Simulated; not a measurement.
# Ni2F4, PBE +U: a self-consistent calculation at fixed positions

Program: an electronic-structure code (development build), plane waves with its own PAW datasets. The cell is a known structure type with other elements put in, at an estimated volume. It was generated, and needn't be a real material.

## Input

Lengths are in Å, energies in eV and positions fractional. Keys for the starting density, mixing and convergence are left out.

```yaml
crystal:
  lattice:
    - [4.69242564, 0.0, 0.0]
    - [0.0, 4.69242564, 0.0]
    - [0.0, 0.0, 3.08457386]
  atoms:
    - { symbol: Ni, position: [0.0, 0.0, 0.0], spin: 2.0 }
    - { symbol: Ni, position: [0.5, 0.5, 0.5], spin: 2.0 }
    - { symbol: F, position: [0.304, 0.304, 0.0] }
    - { symbol: F, position: [0.696, 0.696, 0.0] }
    - { symbol: F, position: [0.804, 0.196, 0.5] }
    - { symbol: F, position: [0.196, 0.804, 0.5] }
kpoints:
  mp_grid: { grid: [4, 4, 6], shift: [0.0, 0.0, 0.0] }
magnetization:
  spin_polarized: true
scf:
  occupations: { method: fermi_dirac }
  lower_state_search: full
hamiltonian:
  pseudopotentials: { kind: paw }
  xc: pbe
  hubbard:
    projectors: all-electron-ortho-atomic
    sites: [{ species: Ni, l: d, u_eff: 2.8 }]
basis:
  ecutwfc: 420
```

## Result

- Free energy: -14911.2814 eV per cell, -2485.2136 eV per atom (its zero depends on the PAW datasets)
- Energy extrapolated to zero smearing: -14911.2814 eV per cell
- Valence electrons: 64
- k-points at the start of the run: 52 (the crystal's symmetry wasn't imposed)
- Spin: collinear
- Total spin moment of the cell: about 0.0 μB

Electrons near each atom are the smooth valence density's integral over a sphere (radii in Å: Ni 1.38, F 0.96). The spheres may overlap, only waves up to 11 Å⁻¹ are summed, and the values aren't ionic charges. The spin moments are the program's own, from other spheres that don't overlap.

| Atom | Electrons | Spin moment, μB |
|---|---|---|
| Ni 1 | 17.59 | -1.69 |
| Ni 2 | 17.59 | 1.69 |
| F 3 | 6.74 | 0.04 |
| F 4 | 6.74 | 0.04 |
| F 5 | 6.74 | -0.04 |
| F 6 | 6.74 | -0.04 |

Long-wave Fourier components of the smooth valence density, as its integral over the cell times exp(-iG·r), in electrons:

| h k l | d, Å | Re | Im |
|---|---|---|---|
| 1 1 0 | 3.318 | 30.4 | 0.00 |
| 1 -1 0 | 3.318 | 30.4 | 0.00 |
| 0 1 1 | 2.578 | 18.2 | 0.00 |
| 0 1 -1 | 2.578 | 18.2 | 0.00 |
| 1 0 1 | 2.578 | 18.2 | 0.00 |
| 1 0 -1 | 2.578 | 18.2 | 0.00 |
| 0 2 0 | 2.346 | 9.13 | 0.00 |
| 2 0 0 | 2.346 | 9.13 | 0.00 |
| 1 1 1 | 2.259 | -16.0 | 0.00 |
| 1 1 -1 | 2.259 | -16.0 | 0.00 |
| 1 -1 1 | 2.259 | 16.0 | 0.00 |
| 1 -1 -1 | 2.259 | 16.0 | 0.00 |
| 1 2 0 | 2.099 | 9.93 | 0.00 |
| 1 -2 0 | 2.099 | -9.93 | 0.00 |

This state isn't known to be the ground state.
